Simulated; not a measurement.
# CCl4, a composed functional: a self-consistent calculation at fixed positions

Program: an electronic-structure code (development build), plane waves with its own PAW datasets. The system is an isolated atom, molecule or cluster in a periodic box.

## Input

Lengths are in Å, energies in eV and positions fractional. Keys for the starting density, mixing and convergence are left out.

```yaml
crystal:
  lattice:
    - [11.102661, 0.0, 0.0]
    - [0.0, 11.046087, 0.0]
    - [0.0, 0.0, 11.068288]
  atoms:
    - { symbol: C, position: [0.487725635, 0.537810776, 0.504327419] }
    - { symbol: Cl, position: [0.376887327, 0.570121108, 0.621942226] }
    - { symbol: Cl, position: [0.458049171, 0.62118238, 0.378057774] }
    - { symbol: Cl, position: [0.623112673, 0.581748262, 0.56669071] }
    - { symbol: Cl, position: [0.491051843, 0.37881762, 0.473245125] }
kpoints:
  mp_grid: { grid: [1, 1, 1], shift: [0.0, 0.0, 0.0] }
magnetization:
  spin_polarized: false
scf:
  occupations: { method: gaussian, width: 0.0787 }
  lower_state_search: "off"
hamiltonian:
  pseudopotentials: { kind: paw }
  xc: { exchange: { slater: 0.11, rpbe: 0.89 }, correlation: lyp }
basis:
  ecutwfc: 420
```

## Result

- Free energy: -4564.0149 eV per cell, -912.8030 eV per atom (its zero depends on the PAW datasets)
- Energy extrapolated to zero smearing: -4564.0149 eV per cell
- Valence electrons: 32
- k-points at the start of the run: 1
- Spin: not polarised

Electrons near each atom are the smooth valence density's integral over a sphere (radii in Å: C 1.06, Cl 1.28). The spheres may overlap, only waves up to 11 Å⁻¹ are summed, and the values aren't ionic charges.

| Atom | Electrons |
|---|---|
| C 1 | 4.25 |
| Cl 2 | 6.27 |
| Cl 3 | 6.40 |
| Cl 4 | 6.39 |
| Cl 5 | 6.30 |

Long-wave Fourier components of the smooth valence density, as its integral over the cell times exp(-iG·r), in electrons:

| h k l | d, Å | Re | Im |
|---|---|---|---|
| 1 0 0 | 11.103 | -26.3 | -2.40 |
| 0 0 1 | 11.068 | -25.9 | 1.72 |
| 0 1 0 | 11.046 | -25.1 | 6.93 |
| 1 0 1 | 7.839 | 21.5 | 1.13 |
| 1 0 -1 | 7.839 | 21.3 | 0.84 |
| 1 1 0 | 7.831 | 21.1 | -2.95 |
| 1 -1 0 | 7.831 | 19.7 | 6.68 |
| 0 1 1 | 7.819 | 19.5 | -6.79 |
| 0 1 -1 | 7.819 | 21.2 | -2.11 |
| 1 1 1 | 6.393 | -16.9 | 2.53 |
| 1 1 -1 | 6.393 | -16.5 | 1.72 |
| 1 -1 1 | 6.393 | -17.1 | -2.61 |
| 1 -1 -1 | 6.393 | -16.2 | -4.54 |
| 2 0 0 | 5.551 | 13.9 | 3.93 |

This state isn't known to be the ground state.
